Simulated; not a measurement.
# Ca2CuO3, B3LYP: a self-consistent calculation at fixed positions

Program: an electronic-structure code (development build), plane waves with its own PAW datasets. The cell is strained, with displaced atoms. It was generated, and needn't be a real material.

## Input

Lengths are in Å, energies in eV and positions fractional. Keys for the starting density, mixing and convergence are left out.

```yaml
crystal:
  lattice:
    - [-0.010588, -0.007368, 3.199726]
    - [0.0068, -3.732534, 0.008543]
    - [5.975874, 1.858939, -1.624016]
  atoms:
    - { symbol: Ca, position: [0.703489, 0.131838, 0.276299] }
    - { symbol: Ca, position: [0.331757, 0.823026, 0.728339] }
    - { symbol: Cu, position: [0.073734, 0.490304, 0.029227] }
    - { symbol: O, position: [0.860307, 0.334071, 0.682913] }
    - { symbol: O, position: [0.077164, 0.679392, 0.285223] }
    - { symbol: O, position: [0.040544, 0.982181, 0.013389] }
kpoints:
  mp_grid: { grid: [4, 4, 2], shift: [0, 0, 0] }
magnetization:
  spin_polarized: false
scf:
  occupations: { method: fermi_dirac }
hamiltonian:
  pseudopotentials: { kind: paw }
  xc: b3lyp
basis:
  ecutwfc: 420
```

## Result

The hybrid ran on the mesh above. Its free energy and density were then corrected to a 6×5×3 mesh, by adding the change that a BLYP run showed between the two meshes.

- Free energy: -11989.9527 eV per cell, -1998.3254 eV per atom (its zero depends on the PAW datasets)
- Valence electrons: 57
- k-points at the start of the run: 20
- Spin: not polarised

Electrons near each atom are the smooth valence density's integral over a sphere (radii in Å: Ca 1.40, Cu 1.40, O 0.95). The spheres may overlap, only waves up to 11 Å⁻¹ are summed, and the values aren't ionic charges.

| Atom | Electrons |
|---|---|
| Ca 1 | 8.90 |
| Ca 2 | 8.64 |
| Cu 3 | 20.43 |
| O 4 | 5.69 |
| O 5 | 5.95 |
| O 6 | 5.86 |

Long-wave Fourier components of the smooth valence density, as its integral over the cell times exp(-iG·r), in electrons:

| h k l | d, Å | Re | Im |
|---|---|---|---|
| 0 0 1 | 5.974 | 16.8 | -3.98 |
| 0 1 0 | 3.566 | -7.96 | 0.80 |
| 0 1 -1 | 3.559 | -7.70 | -0.29 |
| 1 0 -1 | 3.096 | 12.1 | -3.61 |
| 1 0 0 | 3.086 | 20.2 | -5.77 |
| 0 0 2 | 2.987 | -0.07 | -7.12 |
| 0 1 1 | 2.728 | -10.3 | 1.11 |
| 0 1 -2 | 2.718 | -8.92 | -7.82 |
| 1 0 -2 | 2.502 | 15.4 | -2.15 |
| 1 0 1 | 2.486 | 17.0 | -12.4 |
| 1 1 -1 | 2.435 | -25.0 | 1.81 |
| 1 -1 0 | 2.424 | -23.3 | 5.68 |
| 1 1 -2 | 2.257 | -7.93 | 0.18 |
| 1 1 0 | 2.253 | -1.94 | 4.73 |

This state isn't known to be the ground state.
